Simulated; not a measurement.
# Ni4O8H4, PBE +U: a self-consistent calculation at fixed positions

Program: an electronic-structure code (development build), plane waves with its own PAW datasets. The cell is a known structure type with other elements put in, at an estimated volume. It was generated, and needn't be a real material.

## Input

Lengths are in Å, energies in eV and positions fractional. Keys for the starting density, mixing and convergence are left out.

```yaml
crystal:
  lattice:
    - [10.35427494, 0.0, 0.0]
    - [0.0, 2.7868312, 0.0]
    - [0.0, 0.0, 4.42048987]
  atoms:
    - { symbol: Ni, position: [0.14014, 0.25, 0.94986], spin: 2.0 }
    - { symbol: Ni, position: [0.35986, 0.75, 0.44986], spin: 2.0 }
    - { symbol: Ni, position: [0.64014, 0.25, 0.55014], spin: 2.0 }
    - { symbol: Ni, position: [0.85986, 0.75, 0.05014], spin: 2.0 }
    - { symbol: O, position: [0.81348, 0.25, 0.2989] }
    - { symbol: O, position: [0.68652, 0.75, 0.7989] }
    - { symbol: O, position: [0.31348, 0.25, 0.2011] }
    - { symbol: O, position: [0.18652, 0.75, 0.7011] }
    - { symbol: O, position: [0.92983, 0.25, 0.8053] }
    - { symbol: O, position: [0.57017, 0.75, 0.3053] }
    - { symbol: O, position: [0.42983, 0.25, 0.6947] }
    - { symbol: O, position: [0.07017, 0.75, 0.1947] }
    - { symbol: H, position: [0.895261, 0.25, 0.608292] }
    - { symbol: H, position: [0.604739, 0.75, 0.108292] }
    - { symbol: H, position: [0.395261, 0.25, 0.891708] }
    - { symbol: H, position: [0.104739, 0.75, 0.391708] }
kpoints:
  mp_grid: { grid: [2, 6, 4], shift: [0.0, 0.5, 0.5] }
magnetization:
  spin_polarized: true
scf:
  occupations: { method: fermi_dirac }
  lower_state_search: "off"
hamiltonian:
  pseudopotentials: { kind: paw }
  xc: pbe
  hubbard:
    projectors: all-electron-ortho-atomic
    sites: [{ species: Ni, l: d, u_eff: 4.11 }]
basis:
  ecutwfc: 420
```

## Result

- Free energy: -27948.4616 eV per cell, -1746.7788 eV per atom (its zero depends on the PAW datasets)
- Energy extrapolated to zero smearing: -27948.4547 eV per cell
- Valence electrons: 124
- k-points at the start of the run: 12
- Spin: collinear
- Total spin moment of the cell: about 4.0 μB

Electrons near each atom are the smooth valence density's integral over a sphere (radii in Å: Ni 1.38, O 0.95, H 0.66). The spheres may overlap, only waves up to 11 Å⁻¹ are summed, and the values aren't ionic charges. The spin moments are the program's own, from other spheres that don't overlap.

| Atom | Electrons | Spin moment, μB |
|---|---|---|
| Ni 1 | 18.47 | 0.93 |
| Ni 2 | 18.47 | 0.93 |
| Ni 3 | 18.47 | 0.93 |
| Ni 4 | 18.47 | 0.93 |
| O 5 | 5.68 | -0.01 |
| O 6 | 5.68 | -0.01 |
| O 7 | 5.68 | -0.01 |
| O 8 | 5.68 | -0.01 |
| O 9 | 5.91 | 0.01 |
| O 10 | 5.91 | 0.01 |
| O 11 | 5.91 | 0.01 |
| O 12 | 5.91 | 0.01 |
| H 13 | 1.15 | 0.00 |
| H 14 | 1.15 | 0.00 |
| H 15 | 1.15 | 0.00 |
| H 16 | 1.15 | 0.00 |

Long-wave Fourier components of the smooth valence density, as its integral over the cell times exp(-iG·r), in electrons:

| h k l | d, Å | Re | Im |
|---|---|---|---|
| 2 0 0 | 5.177 | -12.7 | 0.00 |
| 1 0 1 | 4.066 | 38.7 | 0.00 |
| 1 0 -1 | 4.066 | 38.7 | 0.00 |
| 2 0 1 | 3.362 | 14.8 | 0.00 |
| 2 0 -1 | 3.362 | -14.8 | 0.00 |
| 3 0 1 | 2.720 | -36.0 | 0.00 |
| 3 0 -1 | 2.720 | -36.0 | 0.00 |
| 4 0 0 | 2.589 | -51.2 | 0.00 |
| 2 1 0 | 2.454 | -23.0 | 0.00 |
| 2 -1 0 | 2.454 | 23.0 | 0.00 |
| 0 1 1 | 2.357 | 15.5 | 0.00 |
| 0 1 -1 | 2.357 | -15.5 | 0.00 |
| 1 1 1 | 2.299 | -36.6 | 0.00 |
| 1 1 -1 | 2.299 | -36.6 | 0.00 |

This state isn't known to be the ground state.
